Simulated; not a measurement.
# Th2N3, PBE: a self-consistent calculation at fixed positions

Program: an electronic-structure code (development build), plane waves with its own PAW datasets. The cell is strained, with displaced atoms. It was generated, and needn't be a real material.

## Input

Lengths are in Å, energies in eV and positions fractional. Keys for the starting density, mixing and convergence are left out.

```yaml
crystal:
  lattice:
    - [1.949354, 3.366901, 6.6e-05]
    - [-1.968336, 3.377861, -0.006399]
    - [0.010292, -0.00582, 6.161591]
  atoms:
    - { symbol: Th, position: [0.373408, 0.319326, 0.239091] }
    - { symbol: Th, position: [0.714239, 0.652979, 0.779389] }
    - { symbol: "N", position: [0.026735, 0.008215, 0.998841] }
    - { symbol: "N", position: [0.302924, 0.363644, 0.64684] }
    - { symbol: "N", position: [0.670372, 0.663156, 0.355952] }
kpoints:
  mp_grid: { grid: [5, 5, 3], shift: [0.0, 0.5, 0.5] }
magnetization:
  spin_polarized: false
scf:
  occupations: { method: gaussian, width: 0.0506 }
  lower_state_search: "off"
hamiltonian:
  pseudopotentials: { kind: paw }
  xc: pbe
basis:
  ecutwfc: 420
```

## Result

- Free energy: -27625.4049 eV per cell, -5525.0810 eV per atom (its zero depends on the PAW datasets)
- Energy extrapolated to zero smearing: -27625.4029 eV per cell
- Valence electrons: 39
- k-points at the start of the run: 38
- Spin: not polarised

Electrons near each atom are the smooth valence density's integral over a sphere (radii in Å: Th 1.40, N 1.02). The spheres may overlap, only waves up to 11 Å⁻¹ are summed, and the values aren't ionic charges.

| Atom | Electrons |
|---|---|
| Th 1 | 8.70 |
| Th 2 | 8.73 |
| N 3 | 4.75 |
| N 4 | 4.88 |
| N 5 | 4.86 |

Long-wave Fourier components of the smooth valence density, as the integral over the cell of the density times exp(-iG·r), in electrons:

| h k l | d, Å | Re | Im |
|---|---|---|---|
| 0 0 1 | 6.162 | 1.18 | -0.04 |
| 0 1 0 | 3.396 | -5.52 | -0.24 |
| 1 0 0 | 3.379 | -3.76 | 0.34 |
| 1 1 0 | 3.372 | -5.03 | 0.09 |
| 0 0 2 | 3.081 | -6.24 | 1.01 |
| 0 1 -1 | 2.979 | 7.62 | 0.83 |
| 0 1 1 | 2.969 | 3.39 | -1.02 |
| 1 0 1 | 2.965 | 3.51 | 2.32 |
| 1 0 -1 | 2.961 | 6.12 | -2.25 |
| 1 1 -1 | 2.961 | 3.43 | 0.18 |
| 1 1 1 | 2.956 | 6.49 | -2.17 |
| 0 1 -2 | 2.286 | 10.0 | 0.02 |
| 1 0 2 | 2.279 | -0.64 | -1.04 |
| 0 1 2 | 2.277 | 0.39 | 0.20 |

This state isn't known to be the ground state.
